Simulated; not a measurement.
# DyF2, r2SCAN +U with spin-orbit coupling: a self-consistent calculation at fixed positions

Program: an electronic-structure code (development build), plane waves with its own PAW datasets. The cell is a known structure type with other elements put in, at an estimated volume, with no exact symmetry. It was generated, and needn't be a real material.

## Input

Lengths are in Å, energies in eV and positions fractional. Keys for the starting density, mixing and convergence are left out.

```yaml
crystal:
  lattice:
    - [0.0, 2.91465349, 2.91465349]
    - [2.91465349, 0.0, 2.91465349]
    - [2.91465349, 2.91465349, 0.0]
  atoms:
    - { symbol: Dy, position: [0.987199419, 0.031910652, 0.974832338] }
    - { symbol: F, position: [0.248018327, 0.2834997, 0.200734398] }
    - { symbol: F, position: [0.703977166, 0.767087266, 0.748897653] }
kpoints:
  mp_grid: { grid: [5, 5, 5], shift: [0.0, 0.0, 0.0] }
magnetization:
  noncollinear: true
  spin_orbit: true
scf:
  occupations: { method: fermi_dirac, width: 0.0214 }
hamiltonian:
  pseudopotentials: { kind: paw_fr }
  xc: r2scan
  hubbard:
    projectors: all-electron-ortho-atomic
    sites: [{ species: Dy, l: f, u_eff: 4.27 }]
basis:
  ecutwfc: 500
```

## Result

- Free energy: -12218.3667 eV per cell, -4072.7889 eV per atom (its zero depends on the PAW datasets)
- Energy extrapolated to zero smearing: -12218.3667 eV per cell
- Valence electrons: 34
- k-points at the start of the run: 63
- Spin: spinor wavefunctions, with every site's spin moment under 0.01 μB

Electrons near each atom are the smooth valence density's integral over a sphere (radii in Å: Dy 1.40, F 0.96). The spheres may overlap, only waves up to 11 Å⁻¹ are summed, and the values aren't ionic charges.

| Atom | Electrons |
|---|---|
| Dy 1 | 17.90 |
| F 2 | 6.74 |
| F 3 | 6.74 |

Eigenvalues of the Hubbard occupation matrices (spin and orbital together):

- Dy 1 4f: 0.00 0.00 0.01 0.01 0.99 0.99 1.00 1.00 1.00 1.00 1.00 1.00 1.00 1.00

Long-wave Fourier components of the smooth valence density, as its integral over the cell times exp(-iG·r), in electrons:

| h k l | d, Å | Re | Im |
|---|---|---|---|
| 0 1 0 | 3.366 | 13.0 | -2.66 |
| 1 0 0 | 3.366 | 12.2 | 0.87 |
| 1 1 1 | 3.366 | 14.3 | 0.60 |
| 0 0 1 | 3.366 | 15.4 | 2.46 |
| 0 1 1 | 2.915 | 1.71 | -0.53 |
| 1 0 1 | 2.915 | 1.83 | -0.35 |
| 1 1 0 | 2.915 | 1.77 | -1.43 |
| 1 1 2 | 2.061 | 16.9 | 4.29 |
| 1 -1 0 | 2.061 | 16.7 | 5.06 |
| 0 1 -1 | 2.061 | 16.3 | -5.75 |
| 1 0 -1 | 2.061 | 17.1 | -0.77 |
| 1 2 1 | 2.061 | 17.3 | -1.56 |
| 2 1 1 | 2.061 | 16.9 | 3.51 |
| 0 1 2 | 1.758 | 5.70 | 0.59 |

A later search on this cell and these settings reached a state 1504 meV per atom lower, so the state above isn't the ground state. An open f shell has many self-consistent states, and a run often ends in a higher one.
